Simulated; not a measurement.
# Zn12F23O, r2SCAN: a self-consistent calculation at fixed positions

Program: an electronic-structure code (development build), plane waves with its own PAW datasets. The cell is a crystal's, with a point defect. It was generated, and needn't be a real material.

## Input

Lengths are in Å, energies in eV and positions fractional. Keys for the starting density, mixing and convergence are left out.

```yaml
crystal:
  lattice:
    - [4.65710865, 4.65710865, 0.0]
    - [-4.65710865, 4.65710865, 0.0]
    - [0.0, 0.0, 9.22107512]
  atoms:
    - { symbol: Zn, position: [0.0, 0.0, 0.0] }
    - { symbol: Zn, position: [0.0, 0.0, 0.333333333] }
    - { symbol: Zn, position: [0.0, 0.0, 0.666666667] }
    - { symbol: Zn, position: [0.5, 0.5, 0.0] }
    - { symbol: Zn, position: [0.5, 0.5, 0.333333333] }
    - { symbol: Zn, position: [0.5, 0.5, 0.666666667] }
    - { symbol: Zn, position: [0.5, 0.0, 0.166666667] }
    - { symbol: Zn, position: [0.5, 0.0, 0.5] }
    - { symbol: Zn, position: [0.5, 0.0, 0.833333333] }
    - { symbol: Zn, position: [0.0, 0.5, 0.166666667] }
    - { symbol: Zn, position: [0.0, 0.5, 0.5] }
    - { symbol: Zn, position: [0.0, 0.5, 0.833333333] }
    - { symbol: F, position: [0.304, 0.0, 0.0] }
    - { symbol: F, position: [0.304, 0.0, 0.333333333] }
    - { symbol: F, position: [0.304, 0.0, 0.666666667] }
    - { symbol: F, position: [0.804, 0.5, 0.0] }
    - { symbol: F, position: [0.804, 0.5, 0.333333333] }
    - { symbol: F, position: [0.804, 0.5, 0.666666667] }
    - { symbol: F, position: [0.696, 0.0, 0.0] }
    - { symbol: F, position: [0.696, 0.0, 0.333333333] }
    - { symbol: F, position: [0.696, 0.0, 0.666666667] }
    - { symbol: F, position: [0.196, 0.5, 0.0] }
    - { symbol: F, position: [0.196, 0.5, 0.333333333] }
    - { symbol: F, position: [0.196, 0.5, 0.666666667] }
    - { symbol: F, position: [0.5, 0.696, 0.166666667] }
    - { symbol: F, position: [0.5, 0.696, 0.5] }
    - { symbol: F, position: [0.5, 0.696, 0.833333333] }
    - { symbol: F, position: [0.0, 0.196, 0.166666667] }
    - { symbol: F, position: [0.0, 0.196, 0.5] }
    - { symbol: F, position: [0.0, 0.196, 0.833333333] }
    - { symbol: F, position: [0.5, 0.304, 0.166666667] }
    - { symbol: F, position: [0.5, 0.304, 0.5] }
    - { symbol: F, position: [0.5, 0.304, 0.833333333] }
    - { symbol: F, position: [0.0, 0.804, 0.166666667] }
    - { symbol: F, position: [0.0, 0.804, 0.5] }
    - { symbol: O, position: [0.0, 0.804, 0.833333333], spin: 1.0 }
kpoints:
  mp_grid: { grid: [3, 3, 2], shift: [0.0, 0.0, 0.0] }
magnetization:
  spin_polarized: true
scf:
  occupations: { method: gaussian, width: 0.0169 }
hamiltonian:
  pseudopotentials: { kind: paw }
  xc: r2scan
basis:
  ecutwfc: 500
```

## Result

- Free energy: -59121.2322 eV per cell, -1642.2564 eV per atom (its zero depends on the PAW datasets)
- Energy extrapolated to zero smearing: -59121.2322 eV per cell
- Valence electrons: 311
- k-points at the start of the run: 8
- Spin: collinear

Electrons near each atom are the smooth valence density's integral over a sphere (radii in Å: Zn 1.40, F 0.96, O 0.95). The spheres may overlap, only waves up to 11 Å⁻¹ are summed, and the values aren't ionic charges. The spin moments are the program's own, from other spheres that don't overlap.

| Atom | Electrons | Spin moment, μB |
|---|---|---|
| Zn 1 | 11.76 | 0.01 |
| Zn 2 | 11.70 | 0.00 |
| Zn 3 | 11.76 | 0.01 |
| Zn 4 | 11.70 | 0.00 |
| Zn 5 | 11.70 | 0.00 |
| Zn 6 | 11.70 | 0.00 |
| Zn 7 | 11.70 | 0.00 |
| Zn 8 | 11.70 | 0.00 |
| Zn 9 | 11.70 | 0.00 |
| Zn 10 | 11.70 | 0.00 |
| Zn 11 | 11.70 | 0.00 |
| Zn 12 | 11.76 | 0.01 |
| F 13 | 6.78 | 0.01 |
| F 14 | 6.78 | 0.00 |
| F 15 | 6.78 | 0.01 |
| F 16 | 6.78 | 0.00 |
| F 17 | 6.78 | 0.00 |
| F 18 | 6.78 | 0.00 |
| F 19 | 6.78 | 0.01 |
| F 20 | 6.78 | 0.00 |
| F 21 | 6.78 | 0.01 |
| F 22 | 6.78 | 0.00 |
| F 23 | 6.78 | 0.00 |
| F 24 | 6.78 | 0.00 |
| F 25 | 6.78 | 0.00 |
| F 26 | 6.78 | 0.00 |
| F 27 | 6.78 | 0.00 |
| F 28 | 6.78 | 0.00 |
| F 29 | 6.78 | 0.00 |
| F 30 | 6.78 | 0.00 |
| F 31 | 6.78 | 0.00 |
| F 32 | 6.78 | 0.00 |
| F 33 | 6.78 | 0.00 |
| F 34 | 6.78 | 0.00 |
| F 35 | 6.78 | 0.00 |
| O 36 | 5.48 | 0.80 |

Long-wave Fourier components of the smooth valence density, as its integral over the cell times exp(-iG·r), in electrons:

| h k l | d, Å | Re | Im |
|---|---|---|---|
| 0 0 1 | 9.221 | -0.52 | -0.90 |
| 0 1 0 | 6.586 | -0.36 | -1.00 |
| 1 0 0 | 6.586 | -1.01 | 0.00 |
| 0 1 1 | 5.359 | 0.72 | -0.84 |
| 0 1 -1 | 5.359 | -1.08 | -0.20 |
| 1 0 1 | 5.359 | -0.52 | -0.90 |
| 1 0 -1 | 5.359 | -0.52 | 0.90 |
| 1 1 0 | 4.657 | -0.35 | -0.99 |
| 1 -1 0 | 4.657 | -0.35 | 0.99 |
| 0 0 2 | 4.611 | 0.56 | -0.97 |
| 1 1 1 | 4.157 | 0.70 | -0.82 |
| 1 1 -1 | 4.157 | -1.06 | -0.20 |
| 1 -1 1 | 4.157 | -1.06 | 0.20 |
| 1 -1 -1 | 4.157 | 0.70 | 0.82 |

This state isn't known to be the ground state.
